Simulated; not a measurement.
# As4Nb5Pd4, PBE: a self-consistent calculation at fixed positions

Program: an electronic-structure code (development build), plane waves with its own PAW datasets. The cell is strained, with displaced atoms. It was generated, and needn't be a real material.

## Input

Lengths are in Å, energies in eV and positions fractional. Keys for the starting density, mixing and convergence are left out.

```yaml
crystal:
  lattice:
    - [-0.022796, -0.013756, 3.684642]
    - [5.124805, -5.030201, 1.829853]
    - [5.225603, 5.108203, -1.892735]
  atoms:
    - { symbol: As, position: [0.268585, 0.818581, 0.311684] }
    - { symbol: As, position: [0.077886, 0.685481, 0.827588] }
    - { symbol: As, position: [0.774082, 0.181374, 0.695806] }
    - { symbol: As, position: [0.903524, 0.315396, 0.165012] }
    - { symbol: Nb, position: [0.387269, 0.929971, 0.685126] }
    - { symbol: Nb, position: [0.29008, 0.300811, 0.915382] }
    - { symbol: Nb, position: [0.63421, 0.057957, 0.324661] }
    - { symbol: Nb, position: [0.710602, 0.693532, 0.073795] }
    - { symbol: Pd, position: [0.09856, 0.294718, 0.505217] }
    - { symbol: Pd, position: [0.405082, 0.47395, 0.300723] }
    - { symbol: Pd, position: [0.896119, 0.701949, 0.478459] }
    - { symbol: Pd, position: [0.602443, 0.517778, 0.706394] }
    - { symbol: Nb, position: [0.007515, 0.988776, 0.003797] }
kpoints:
  mp_grid: { grid: [5, 3, 3], shift: [0.5, 0.5, 0.0] }
magnetization:
  spin_polarized: false
scf:
  occupations: { method: fermi_dirac }
  lower_state_search: "off"
hamiltonian:
  pseudopotentials: { kind: paw }
  xc: pbe
basis:
  ecutwfc: 420
```

## Result

- Free energy: -70082.2791 eV per cell, -5390.9445 eV per atom (its zero depends on the PAW datasets)
- Energy extrapolated to zero smearing: -70082.1787 eV per cell
- Valence electrons: 197
- k-points at the start of the run: 23
- Spin: not polarised

Electrons near each atom are the smooth valence density's integral over a sphere (radii in Å: As 1.40, Nb 1.40, Pd 1.40). The spheres may overlap, only waves up to 11 Å⁻¹ are summed, and the values aren't ionic charges.

| Atom | Electrons |
|---|---|
| As 1 | 15.01 |
| As 2 | 14.86 |
| As 3 | 14.92 |
| As 4 | 14.78 |
| Nb 5 | 11.48 |
| Nb 6 | 11.55 |
| Nb 7 | 11.49 |
| Nb 8 | 11.55 |
| Pd 9 | 17.75 |
| Pd 10 | 17.75 |
| Pd 11 | 17.80 |
| Pd 12 | 17.78 |
| Nb 13 | 11.71 |

Long-wave Fourier components of the smooth valence density, as its integral over the cell times exp(-iG·r), in electrons:

| h k l | d, Å | Re | Im |
|---|---|---|---|
| 0 0 1 | 7.292 | -17.1 | -0.23 |
| 0 1 0 | 7.183 | -16.8 | 0.55 |
| 0 1 1 | 5.175 | 6.92 | 0.33 |
| 0 1 -1 | 5.062 | 3.58 | 0.52 |
| 0 0 2 | 3.646 | -17.7 | 4.80 |
| 0 2 0 | 3.591 | -19.7 | 2.53 |
| 1 0 -1 | 3.484 | 9.91 | -1.16 |
| 1 1 -1 | 3.470 | 8.21 | 0.04 |
| 1 1 0 | 3.458 | 9.74 | -2.89 |
| 1 0 0 | 3.454 | 11.6 | 2.28 |
| 0 1 2 | 3.280 | -7.98 | -0.22 |
| 0 2 1 | 3.250 | 24.0 | 0.25 |
| 0 1 -2 | 3.223 | 22.4 | 1.13 |
| 0 2 -1 | 3.194 | -15.4 | 0.48 |

This state isn't known to be the ground state.
